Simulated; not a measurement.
# ZrS, CAM-B3LYP: a self-consistent calculation at fixed positions

Program: an electronic-structure code (development build), plane waves with its own PAW datasets. The cell is a crystal's, with a point defect. It was generated, and needn't be a real material.

## Input

Lengths are in Å, energies in eV and positions fractional. Keys for the starting density, mixing and convergence are left out.

```yaml
crystal:
  lattice:
    - [1.824344, 3.14761, -0.021603]
    - [-1.824802, 3.147875, -0.024916]
    - [0.005339, -0.043284, 5.964682]
  atoms:
    - { symbol: Zr, position: [0.976205, 0.007275, 0.003038] }
    - { symbol: S, position: [0.313182, 0.342616, 0.246898] }
kpoints:
  mp_grid: { grid: [4, 4, 2], shift: [0, 0, 0] }
magnetization:
  spin_polarized: false
scf:
  occupations: { method: fermi_dirac }
hamiltonian:
  pseudopotentials: { kind: paw }
  xc: cam_b3lyp
basis:
  ecutwfc: 420
```

## Result

The hybrid ran on the mesh above. Its free energy and density were then corrected to a 6×6×3 mesh, by adding the change that a BLYP run showed between the two meshes.

- Free energy: -5106.6654 eV per cell, -2553.3327 eV per atom (its zero depends on the PAW datasets)
- Valence electrons: 18
- k-points at the start of the run: 20
- Spin: not polarised

Electrons near each atom are the smooth valence density's integral over a sphere (radii in Å: Zr 1.40, S 1.32). The spheres may overlap, only waves up to 11 Å⁻¹ are summed, and the values aren't ionic charges.

| Atom | Electrons |
|---|---|
| Zr 1 | 9.72 |
| S 2 | 5.44 |

Long-wave Fourier components of the smooth valence density, as its integral over the cell times exp(-iG·r), in electrons:

| h k l | d, Å | Re | Im |
|---|---|---|---|
| 0 0 1 | 5.964 | 9.69 | -5.15 |
| 0 1 0 | 3.157 | 4.34 | -2.53 |
| 1 0 0 | 3.157 | 4.72 | -1.62 |
| 1 1 0 | 3.147 | 4.29 | 2.83 |
| 0 0 2 | 2.982 | 3.38 | -0.42 |
| 0 1 -1 | 2.801 | 7.30 | -1.29 |
| 1 1 -1 | 2.801 | 3.12 | -0.56 |
| 1 0 -1 | 2.797 | 7.39 | 0.12 |
| 1 0 1 | 2.784 | 2.92 | 1.43 |
| 0 1 1 | 2.780 | 3.13 | 0.81 |
| 1 1 1 | 2.767 | 7.16 | 1.60 |
| 1 1 -2 | 2.181 | 4.17 | -0.51 |
| 0 1 -2 | 2.178 | 4.66 | 0.89 |
| 1 0 -2 | 2.174 | 4.40 | 1.76 |

This state isn't known to be the ground state.
